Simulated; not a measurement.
# Zn2C2O6, Hartree-Fock: a self-consistent calculation at fixed positions

Program: an electronic-structure code (development build), plane waves with its own PAW datasets. The cell is strained, with displaced atoms. It was generated, and needn't be a real material.

## Input

Lengths are in Å, energies in eV and positions fractional. Keys for the starting density, mixing and convergence are left out.

```yaml
crystal:
  lattice:
    - [4.497032, 0.035593, 0.008489]
    - [-2.217692, 4.079569, 0.026555]
    - [-2.229103, 1.386274, 4.964073]
  atoms:
    - { symbol: Zn, position: [0.998654, 0.004834, 0.005035] }
    - { symbol: Zn, position: [0.492365, 0.496427, 0.499437] }
    - { symbol: C, position: [0.24755, 0.745281, 0.752704] }
    - { symbol: C, position: [0.743966, 0.252683, 0.246049] }
    - { symbol: O, position: [0.524732, 0.746029, 0.752388] }
    - { symbol: O, position: [0.24811, 0.025803, 0.749033] }
    - { symbol: O, position: [0.971081, 0.465451, 0.753156] }
    - { symbol: O, position: [0.472162, 0.251433, 0.253671] }
    - { symbol: O, position: [0.75859, 0.980947, 0.256102] }
    - { symbol: O, position: [0.022534, 0.521132, 0.246198] }
kpoints:
  mp_grid: { grid: [3, 3, 2], shift: [0, 0, 0] }
magnetization:
  spin_polarized: false
scf:
  occupations: { method: fermi_dirac }
hamiltonian:
  pseudopotentials: { kind: paw }
  xc: hf
basis:
  ecutwfc: 420
```

## Result

The hybrid ran on the mesh above. Its free energy and density were then corrected to a 5×5×4 mesh, by adding the change that a PBE run showed between the two meshes.

- Free energy: -10410.7467 eV per cell, -1041.0747 eV per atom (its zero depends on the PAW datasets)
- Valence electrons: 68
- k-points at the start of the run: 10
- Spin: not polarised

Electrons near each atom are the smooth valence density's integral over a sphere (radii in Å: Zn 1.40, C 1.06, O 0.95). The spheres may overlap, only waves up to 11 Å⁻¹ are summed, and the values aren't ionic charges.

| Atom | Electrons |
|---|---|
| Zn 1 | 11.40 |
| Zn 2 | 11.38 |
| C 3 | 5.92 |
| C 4 | 6.15 |
| O 5 | 6.18 |
| O 6 | 6.11 |
| O 7 | 6.10 |
| O 8 | 6.20 |
| O 9 | 6.15 |
| O 10 | 6.13 |

Long-wave Fourier components of the smooth valence density, as the integral over the cell of the density times exp(-iG·r), in electrons:

| h k l | d, Å | Re | Im |
|---|---|---|---|
| 0 0 1 | 4.958 | 0.06 | -0.35 |
| 0 1 0 | 3.934 | -0.23 | -1.16 |
| 1 0 0 | 3.844 | 0.33 | -0.27 |
| 1 -1 -1 | 3.791 | -0.12 | 0.49 |
| 0 1 1 | 3.611 | 6.42 | -0.23 |
| 1 0 -1 | 3.486 | 7.23 | 0.80 |
| 1 -1 0 | 3.459 | 7.27 | 0.72 |
| 0 1 -1 | 2.733 | 24.9 | 0.35 |
| 1 0 1 | 2.727 | 25.3 | -0.01 |
| 1 -1 -2 | 2.702 | 25.0 | 0.69 |
| 0 0 2 | 2.479 | -11.5 | 0.07 |
| 0 1 2 | 2.425 | 0.09 | -0.17 |
| 1 0 -2 | 2.368 | 0.06 | 0.46 |
| 1 -1 1 | 2.364 | -0.45 | -0.14 |

This state isn't known to be the ground state.
